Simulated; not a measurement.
# Al2Se4Hg, PBEsol: a self-consistent calculation at fixed positions

Program: an electronic-structure code (development build), plane waves with its own PAW datasets. The cell is a known structure type with other elements put in, then strained and with its atoms displaced. It was generated, and needn't be a real material.

## Input

Lengths are in Å, energies in eV and positions fractional. Keys for the starting density, mixing and convergence are left out.

```yaml
crystal:
  lattice:
    - [0.051157, 5.733931, -0.089383]
    - [5.506317, 0.051157, 0.020166]
    - [2.7584, 2.982686, -5.752003]
  atoms:
    - { symbol: Al, position: [0.740399, 0.273605, 0.533116] }
    - { symbol: Se, position: [0.427961, 0.36654, 0.756925] }
    - { symbol: Se, position: [0.618834, 0.167713, 0.24419] }
    - { symbol: Se, position: [0.877311, 0.828586, 0.751284] }
    - { symbol: Se, position: [0.127171, 0.582412, 0.268002] }
    - { symbol: Hg, position: [0.961929, 0.045881, 0.993043] }
    - { symbol: Al, position: [0.533441, 0.53793, 0.981144] }
kpoints:
  mp_grid: { grid: [4, 4, 3], shift: [0.0, 0.0, 0.5] }
magnetization:
  spin_polarized: false
scf:
  occupations: { method: fermi_dirac, width: 0.025 }
  lower_state_search: "off"
hamiltonian:
  pseudopotentials: { kind: paw }
  xc: pbesol
basis:
  ecutwfc: 420
```

## Result

- Free energy: -36416.0387 eV per cell, -5202.2912 eV per atom (its zero depends on the PAW datasets)
- Energy extrapolated to zero smearing: -36416.0387 eV per cell
- Valence electrons: 90
- k-points at the start of the run: 26
- Spin: not polarised

Electrons near each atom are the smooth valence density's integral over a sphere (radii in Å: Al 1.40, Se 1.40, Hg 1.40). The spheres may overlap, only waves up to 11 Å⁻¹ are summed, and the values aren't ionic charges.

| Atom | Electrons |
|---|---|
| Al 1 | 2.58 |
| Se 2 | 15.36 |
| Se 3 | 15.28 |
| Se 4 | 15.22 |
| Se 5 | 15.13 |
| Hg 6 | 18.72 |
| Al 7 | 2.65 |

Long-wave Fourier components of the smooth valence density, as its integral over the cell times exp(-iG·r), in electrons:

| h k l | d, Å | Re | Im |
|---|---|---|---|
| 0 0 1 | 5.715 | 16.9 | 1.31 |
| 1 0 1 | 5.189 | 8.18 | 2.60 |
| 1 0 0 | 5.060 | 11.5 | 8.85 |
| 0 1 0 | 4.975 | 6.24 | -9.04 |
| 0 1 1 | 4.945 | 9.23 | -1.58 |
| 1 1 1 | 4.007 | 15.6 | -0.08 |
| 1 -1 0 | 3.934 | 12.4 | -1.57 |
| 1 1 2 | 3.307 | 12.0 | -45.0 |
| 1 -1 1 | 3.283 | 21.4 | 50.2 |
| 1 1 0 | 3.256 | 14.1 | 43.3 |
| 1 0 2 | 3.220 | 17.4 | 3.63 |
| 1 -1 -1 | 3.200 | 6.68 | -37.5 |
| 0 1 -1 | 3.144 | 18.5 | -6.82 |
| 1 0 -1 | 3.128 | 14.1 | 5.09 |

This state isn't known to be the ground state.
